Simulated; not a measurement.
# ZrPd3, PBE: a self-consistent calculation at fixed positions

Program: an electronic-structure code (development build), plane waves with its own PAW datasets. The cell is a known structure type with other elements put in, then strained and with its atoms displaced. It was generated, and needn't be a real material.

## Input

Lengths are in Å, energies in eV and positions fractional. Keys for the starting density, mixing and convergence are left out.

```yaml
crystal:
  lattice:
    - [3.818813, -0.04155, -0.016385]
    - [-0.04155, 3.937894, -0.007211]
    - [-0.016385, -0.007211, 3.787804]
  atoms:
    - { symbol: Zr, position: [0.009718, 0.992042, 0.984265] }
    - { symbol: Pd, position: [0.94125, 0.510394, 0.512304] }
    - { symbol: Pd, position: [0.496242, 0.006399, 0.521779] }
    - { symbol: Pd, position: [0.493307, 0.479378, 0.00992] }
kpoints:
  mp_grid: { grid: [5, 5, 5], shift: [0.5, 0.5, 0.5] }
magnetization:
  spin_polarized: false
scf:
  occupations: { method: fermi_dirac }
  lower_state_search: "off"
hamiltonian:
  pseudopotentials: { kind: paw }
  xc: pbe
basis:
  ecutwfc: 420
```

## Result

- Free energy: -25104.3844 eV per cell, -6276.0961 eV per atom (its zero depends on the PAW datasets)
- Energy extrapolated to zero smearing: -25104.3662 eV per cell
- Valence electrons: 66
- k-points at the start of the run: 63
- Spin: not polarised

Electrons near each atom are the smooth valence density's integral over a sphere (radii in Å: Zr 1.40, Pd 1.40). The spheres may overlap, only waves up to 11 Å⁻¹ are summed, and the values aren't ionic charges.

| Atom | Electrons |
|---|---|
| Zr 1 | 10.40 |
| Pd 2 | 17.75 |
| Pd 3 | 17.75 |
| Pd 4 | 17.73 |

Long-wave Fourier components of the smooth valence density, as the integral over the cell of the density times exp(-iG·r), in electrons:

| h k l | d, Å | Re | Im |
|---|---|---|---|
| 0 1 0 | 3.937 | -6.05 | -1.05 |
| 1 0 0 | 3.818 | -7.04 | 3.54 |
| 0 0 1 | 3.788 | -6.01 | 2.82 |
| 1 -1 0 | 2.771 | -4.57 | -6.82 |
| 0 1 -1 | 2.735 | -5.24 | -3.25 |
| 0 1 1 | 2.724 | -5.45 | 0.42 |
| 1 1 0 | 2.712 | -5.13 | -1.23 |
| 1 0 -1 | 2.701 | -4.56 | -4.82 |
| 1 0 1 | 2.677 | -5.05 | -3.80 |
| 1 -1 -1 | 2.240 | 28.4 | 4.92 |
| 1 -1 1 | 2.232 | 29.0 | 1.04 |
| 1 1 -1 | 2.214 | 28.4 | 5.74 |
| 1 1 1 | 2.196 | 28.6 | 1.84 |
| 0 2 0 | 1.969 | 24.3 | 0.64 |

This state isn't known to be the ground state.
